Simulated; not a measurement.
# Eu4H8, PBE: a self-consistent calculation at fixed positions

Program: an electronic-structure code (development build), plane waves with its own PAW datasets. The cell is strained, with displaced atoms. It was generated, and needn't be a real material.

## Input

Lengths are in Å, energies in eV and positions fractional. Keys for the starting density, mixing and convergence are left out.

```yaml
crystal:
  lattice:
    - [6.13174, 0.027576, 0.141351]
    - [0.016778, 3.575491, -0.058658]
    - [0.163033, -0.111196, 7.2681]
  atoms:
    - { symbol: Eu, position: [0.259979, 0.258064, 0.361572] }
    - { symbol: Eu, position: [0.244635, 0.74941, 0.892947] }
    - { symbol: Eu, position: [0.762801, 0.265903, 0.100721] }
    - { symbol: Eu, position: [0.741944, 0.793138, 0.598792] }
    - { symbol: H, position: [0.024059, 0.247436, 0.676321] }
    - { symbol: H, position: [0.477281, 0.755532, 0.181914] }
    - { symbol: H, position: [0.536022, 0.258945, 0.816511] }
    - { symbol: H, position: [0.969514, 0.757348, 0.327037] }
    - { symbol: H, position: [0.145608, 0.278514, 0.081799] }
    - { symbol: H, position: [0.350527, 0.733852, 0.575772] }
    - { symbol: H, position: [0.632832, 0.245951, 0.434808] }
    - { symbol: H, position: [0.843656, 0.735363, 0.938647] }
kpoints:
  mp_grid: { grid: [3, 5, 3], shift: [0.5, 0.5, 0.5] }
magnetization:
  spin_polarized: false
scf:
  occupations: { method: fermi_dirac }
  lower_state_search: "off"
hamiltonian:
  pseudopotentials: { kind: paw }
  xc: pbe
basis:
  ecutwfc: 420
```

## Result

- Free energy: -35172.7112 eV per cell, -2931.0593 eV per atom (its zero depends on the PAW datasets)
- Energy extrapolated to zero smearing: -35171.1331 eV per cell
- Valence electrons: 76
- k-points at the start of the run: 23
- Spin: not polarised

Electrons near each atom are the smooth valence density's integral over a sphere (radii in Å: Eu 1.40, H 0.66). The spheres may overlap, only waves up to 11 Å⁻¹ are summed, and the values aren't ionic charges.

| Atom | Electrons |
|---|---|
| Eu 1 | 14.75 |
| Eu 2 | 14.74 |
| Eu 3 | 14.77 |
| Eu 4 | 14.74 |
| H 5 | 0.61 |
| H 6 | 0.62 |
| H 7 | 0.62 |
| H 8 | 0.62 |
| H 9 | 0.69 |
| H 10 | 0.65 |
| H 11 | 0.68 |
| H 12 | 0.68 |

Long-wave Fourier components of the smooth valence density, as its integral over the cell times exp(-iG·r), in electrons:

| h k l | d, Å | Re | Im |
|---|---|---|---|
| 0 0 1 | 7.260 | 1.86 | -2.33 |
| 1 0 0 | 6.127 | -0.09 | 0.06 |
| 1 0 1 | 4.791 | 0.95 | -2.00 |
| 1 0 -1 | 4.580 | 4.45 | -1.58 |
| 0 0 2 | 3.630 | 7.79 | 0.45 |
| 0 1 0 | 3.574 | 1.00 | -0.36 |
| 0 1 -1 | 3.248 | 21.8 | -4.06 |
| 1 0 2 | 3.187 | 37.0 | 5.23 |
| 0 1 1 | 3.167 | -27.1 | 0.93 |
| 1 1 0 | 3.101 | 0.07 | 2.04 |
| 1 -1 0 | 3.074 | -0.50 | 2.60 |
| 2 0 0 | 3.063 | -37.0 | 1.05 |
| 1 0 -2 | 3.062 | -35.2 | 6.34 |
| 1 -1 1 | 2.883 | -27.9 | -5.01 |

This state isn't known to be the ground state.
